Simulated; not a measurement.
# H8Y4, PBE: a self-consistent calculation at fixed positions

Program: an electronic-structure code (development build), plane waves with its own PAW datasets. The cell is a known structure type with other elements put in, then strained and with its atoms displaced. It was generated, and needn't be a real material.

## Input

Lengths are in Å, energies in eV and positions fractional. Keys for the starting density, mixing and convergence are left out.

```yaml
crystal:
  lattice:
    - [6.091718, -0.044401, -0.101402]
    - [-0.026835, 3.627714, -0.020581]
    - [-0.115967, -0.038944, 6.889596]
  atoms:
    - { symbol: H, position: [0.377083, 0.229435, 0.403444] }
    - { symbol: H, position: [0.10152, 0.794702, 0.928505] }
    - { symbol: H, position: [0.854548, 0.206609, 0.076009] }
    - { symbol: H, position: [0.679746, 0.695272, 0.553302] }
    - { symbol: "Y", position: [0.241673, 0.238482, 0.096213] }
    - { symbol: "Y", position: [0.291522, 0.752235, 0.548675] }
    - { symbol: "Y", position: [0.740318, 0.327784, 0.375207] }
    - { symbol: "Y", position: [0.787589, 0.716635, 0.913603] }
    - { symbol: H, position: [0.021883, 0.18676, 0.675263] }
    - { symbol: H, position: [0.510518, 0.788586, 0.146667] }
    - { symbol: H, position: [0.522095, 0.251239, 0.899138] }
    - { symbol: H, position: [0.027212, 0.791965, 0.298654] }
kpoints:
  mp_grid: { grid: [3, 5, 3], shift: [0.0, 0.5, 0.5] }
magnetization:
  spin_polarized: false
scf:
  occupations: { method: fermi_dirac }
  lower_state_search: "off"
hamiltonian:
  pseudopotentials: { kind: paw }
  xc: pbe
basis:
  ecutwfc: 420
```

## Result

- Free energy: -15525.6651 eV per cell, -1293.8054 eV per atom (its zero depends on the PAW datasets)
- Energy extrapolated to zero smearing: -15525.5565 eV per cell
- Valence electrons: 52
- k-points at the start of the run: 23
- Spin: not polarised

Electrons near each atom are the smooth valence density's integral over a sphere (radii in Å: H 0.66, Y 1.40). The spheres may overlap, only waves up to 11 Å⁻¹ are summed, and the values aren't ionic charges.

| Atom | Electrons |
|---|---|
| H 1 | 0.71 |
| H 2 | 0.71 |
| H 3 | 0.70 |
| H 4 | 0.70 |
| Y 5 | 8.89 |
| Y 6 | 8.86 |
| Y 7 | 8.95 |
| Y 8 | 8.93 |
| H 9 | 0.58 |
| H 10 | 0.61 |
| H 11 | 0.62 |
| H 12 | 0.61 |

Long-wave Fourier components of the smooth valence density, as the integral over the cell of the density times exp(-iG·r), in electrons:

| h k l | d, Å | Re | Im |
|---|---|---|---|
| 0 0 1 | 6.886 | 0.80 | -4.76 |
| 1 0 0 | 6.089 | -0.07 | 0.34 |
| 1 0 -1 | 4.639 | 4.92 | 1.03 |
| 1 0 1 | 4.487 | 3.38 | 2.65 |
| 0 1 0 | 3.627 | -2.78 | 0.49 |
| 0 0 2 | 3.443 | 11.0 | 2.38 |
| 0 1 -1 | 3.225 | 11.9 | -2.69 |
| 0 1 1 | 3.194 | -8.58 | -1.02 |
| 1 -1 0 | 3.137 | 1.23 | -4.85 |
| 1 1 0 | 3.096 | -0.04 | -4.15 |
| 2 0 0 | 3.044 | -17.4 | 3.18 |
| 1 0 -2 | 3.041 | 14.8 | -4.02 |
| 1 0 2 | 2.955 | -16.8 | -2.02 |
| 1 -1 -1 | 2.862 | 14.5 | -2.65 |

This state isn't known to be the ground state.
